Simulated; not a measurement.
# AlLu3N, HSE06 with spin-orbit coupling: a self-consistent calculation at fixed positions

Program: an electronic-structure code (development build), plane waves with its own PAW datasets. The cell is a known structure type with other elements put in, at an estimated volume. It was generated, and needn't be a real material.

## Input

Lengths are in Å, energies in eV and positions fractional. Keys for the starting density, mixing and convergence are left out.

```yaml
crystal:
  lattice:
    - [4.557202, 0.0, 0.0]
    - [0.0, 4.557202, 0.0]
    - [0.0, 0.0, 4.557202]
  atoms:
    - { symbol: Al, position: [0.0, 0.0, 0.0] }
    - { symbol: Lu, position: [0.5, 0.5, 0.0] }
    - { symbol: Lu, position: [0.0, 0.5, 0.5] }
    - { symbol: Lu, position: [0.5, 0.0, 0.5] }
    - { symbol: "N", position: [0.5, 0.5, 0.5] }
kpoints:
  mp_grid: { grid: [2, 2, 2], shift: [0, 0, 0] }
magnetization:
  noncollinear: true
  spin_orbit: true
scf:
  occupations: { method: gaussian, width: 0.0291 }
hamiltonian:
  pseudopotentials: { kind: paw_fr }
  xc: hse06
basis:
  ecutwfc: 420
```

## Result

The hybrid ran on the mesh above. Its free energy and density were then corrected to a 4×4×4 mesh, by adding the change that a PBE run showed between the two meshes.

- Free energy: -45127.0755 eV per cell, -9025.4151 eV per atom (its zero depends on the PAW datasets)
- Valence electrons: 83
- k-points at the start of the run: 4
- Spin: spinor wavefunctions, with every site's spin moment under 0.01 μB

Electrons near each atom are the smooth valence density's integral over a sphere (radii in Å: Al 1.40, Lu 1.40, N 1.02). The spheres may overlap, only waves up to 11 Å⁻¹ are summed, and the values aren't ionic charges.

| Atom | Electrons |
|---|---|
| Al 1 | 2.07 |
| Lu 2 | 23.08 |
| Lu 3 | 23.08 |
| Lu 4 | 23.08 |
| N 5 | 5.05 |

Long-wave Fourier components of the smooth valence density, as its integral over the cell times exp(-iG·r), in electrons:

| h k l | d, Å | Re | Im |
|---|---|---|---|
| 0 0 1 | 4.557 | -23.5 | 0.00 |
| 0 1 0 | 4.557 | -23.5 | 0.00 |
| 1 0 0 | 4.557 | -23.5 | 0.00 |
| 0 1 1 | 3.222 | -13.5 | 0.00 |
| 0 1 -1 | 3.222 | -13.5 | 0.00 |
| 1 0 1 | 3.222 | -13.5 | 0.00 |
| 1 0 -1 | 3.222 | -13.5 | 0.00 |
| 1 1 0 | 3.222 | -13.5 | 0.00 |
| 1 -1 0 | 3.222 | -13.5 | 0.00 |
| 1 1 1 | 2.631 | 44.5 | 0.00 |
| 1 1 -1 | 2.631 | 44.5 | 0.00 |
| 1 -1 1 | 2.631 | 44.5 | 0.00 |
| 1 -1 -1 | 2.631 | 44.5 | 0.00 |
| 0 0 2 | 2.279 | 45.2 | 0.00 |

A later search on this cell and these settings reached a state 7.1 meV per atom lower, so the state above isn't the ground state.
